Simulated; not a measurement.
# F6NaNbRb2, a composed functional: a self-consistent calculation at fixed positions

Program: an electronic-structure code (development build), plane waves with its own PAW datasets. The cell is a known structure type with other elements put in, then strained and with its atoms displaced. It was generated, and needn't be a real material.

## Input

Lengths are in Å, energies in eV and positions fractional. Keys for the starting density, mixing and convergence are left out.

```yaml
crystal:
  lattice:
    - [0.018079, 4.237774, 4.211812]
    - [4.325431, -0.020963, 4.250854]
    - [4.263475, 4.21486, 0.040992]
  atoms:
    - { symbol: F, position: [0.762646, 0.237616, 0.233525] }
    - { symbol: F, position: [0.214792, 0.766756, 0.22137] }
    - { symbol: F, position: [0.251582, 0.747381, 0.784576] }
    - { symbol: F, position: [0.769588, 0.228881, 0.756844] }
    - { symbol: F, position: [0.268349, 0.249542, 0.726546] }
    - { symbol: F, position: [0.818925, 0.755616, 0.196127] }
    - { symbol: Na, position: [0.466355, 0.535903, 0.499113] }
    - { symbol: Nb, position: [0.981176, 0.006042, 0.004462] }
    - { symbol: Rb, position: [0.258548, 0.267341, 0.235241] }
    - { symbol: Rb, position: [0.781324, 0.732365, 0.701934] }
kpoints:
  mp_grid: { grid: [4, 4, 4], shift: [0.0, 0.0, 0.0] }
magnetization:
  spin_polarized: false
scf:
  occupations: { method: fermi_dirac }
  lower_state_search: "off"
hamiltonian:
  pseudopotentials: { kind: paw }
  xc: { exchange: { rpw86: 0.7, rpbe: 0.3 }, correlation: lda }
basis:
  ecutwfc: 420
```

## Result

- Free energy: -17755.3856 eV per cell, -1775.5386 eV per atom (its zero depends on the PAW datasets)
- Energy extrapolated to zero smearing: -17755.2082 eV per cell
- Valence electrons: 82
- k-points at the start of the run: 36
- Spin: not polarised

Electrons near each atom are the smooth valence density's integral over a sphere (radii in Å: F 0.96, Na 1.40, Nb 1.40, Rb 1.40). The spheres may overlap, only waves up to 11 Å⁻¹ are summed, and the values aren't ionic charges.

| Atom | Electrons |
|---|---|
| F 1 | 6.78 |
| F 2 | 6.82 |
| F 3 | 6.78 |
| F 4 | 6.79 |
| F 5 | 6.74 |
| F 6 | 6.89 |
| Na 7 | 8.54 |
| Nb 8 | 12.50 |
| Rb 9 | 7.49 |
| Rb 10 | 7.49 |

Long-wave Fourier components of the smooth valence density, as its integral over the cell times exp(-iG·r), in electrons:

| h k l | d, Å | Re | Im |
|---|---|---|---|
| 0 1 0 | 4.947 | 2.97 | 1.26 |
| 1 1 1 | 4.915 | 9.01 | 0.74 |
| 1 0 0 | 4.887 | 7.59 | -1.17 |
| 0 0 1 | 4.852 | 5.30 | -0.17 |
| 0 1 1 | 4.285 | 17.5 | -0.50 |
| 1 0 1 | 4.237 | 17.6 | -1.52 |
| 1 1 0 | 4.210 | 18.1 | 6.45 |
| 1 2 1 | 3.032 | 10.7 | 1.56 |
| 1 -1 0 | 3.028 | 10.1 | 0.70 |
| 1 1 2 | 2.997 | 11.2 | 3.52 |
| 2 1 1 | 2.987 | 12.0 | 2.51 |
| 0 1 -1 | 2.986 | 11.0 | 1.34 |
| 1 0 -1 | 2.975 | 11.7 | 4.73 |
| 0 2 1 | 2.598 | 0.76 | 2.41 |

This state isn't known to be the ground state.
